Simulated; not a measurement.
# Ca2Sb4, PBE with spin-orbit coupling: a self-consistent calculation at fixed positions

Program: an electronic-structure code (development build), plane waves with its own PAW datasets. The cell is a known structure type with other elements put in, at an estimated volume. It was generated, and needn't be a real material.

## Input

Lengths are in Å, energies in eV and positions fractional. Keys for the starting density, mixing and convergence are left out.

```yaml
crystal:
  lattice:
    - [4.606585, 0.0, 0.0]
    - [2.303292, -8.370214, 0.0]
    - [0.0, 0.0, -4.523907]
  atoms:
    - { symbol: Ca, position: [0.0974, 0.8052, 0.75] }
    - { symbol: Ca, position: [0.9026, 0.1948, 0.25] }
    - { symbol: Sb, position: [0.4342, 0.1316, 0.75] }
    - { symbol: Sb, position: [0.5658, 0.8684, 0.25] }
    - { symbol: Sb, position: [0.7449, 0.5102, 0.75] }
    - { symbol: Sb, position: [0.2551, 0.4898, 0.25] }
kpoints:
  mp_grid: { grid: [4, 2, 4], shift: [0.5, 0.0, 0.5] }
magnetization:
  noncollinear: true
  spin_orbit: true
scf:
  occupations: { method: fermi_dirac }
hamiltonian:
  pseudopotentials: { kind: paw_fr }
  xc: pbe
basis:
  ecutwfc: 420
```

## Result

- Free energy: -29585.0156 eV per cell, -4930.8359 eV per atom (its zero depends on the PAW datasets)
- Energy extrapolated to zero smearing: -29584.9664 eV per cell
- Valence electrons: 80
- k-points at the start of the run: 8
- Spin: spinor wavefunctions, with every site's spin moment under 0.01 μB

Electrons near each atom are the smooth valence density's integral over a sphere (radii in Å: Ca 1.40, Sb 1.40). The spheres may overlap, only waves up to 11 Å⁻¹ are summed, and the values aren't ionic charges.

| Atom | Electrons |
|---|---|
| Ca 1 | 8.42 |
| Ca 2 | 8.42 |
| Sb 3 | 13.07 |
| Sb 4 | 13.07 |
| Sb 5 | 13.01 |
| Sb 6 | 13.01 |

Long-wave Fourier components of the smooth valence density, as the integral over the cell of the density times exp(-iG·r), in electrons:

| h k l | d, Å | Re | Im |
|---|---|---|---|
| 0 1 0 | 8.370 | -2.74 | 0.00 |
| 1 0 0 | 4.441 | -9.83 | 0.00 |
| 1 1 0 | 4.441 | -9.83 | 0.00 |
| 0 2 0 | 4.185 | 9.27 | 0.00 |
| 0 1 1 | 3.980 | 1.76 | 0.00 |
| 0 1 -1 | 3.980 | -1.76 | 0.00 |
| 1 2 0 | 3.553 | -7.94 | 0.00 |
| 1 -1 0 | 3.553 | -7.93 | 0.00 |
| 1 0 1 | 3.169 | -4.44 | 0.00 |
| 1 0 -1 | 3.169 | 4.44 | 0.00 |
| 1 1 1 | 3.169 | 4.44 | 0.00 |
| 1 1 -1 | 3.169 | -4.44 | 0.00 |
| 0 2 1 | 3.072 | 13.2 | 0.00 |
| 0 2 -1 | 3.072 | -13.2 | 0.00 |

This state isn't known to be the ground state.
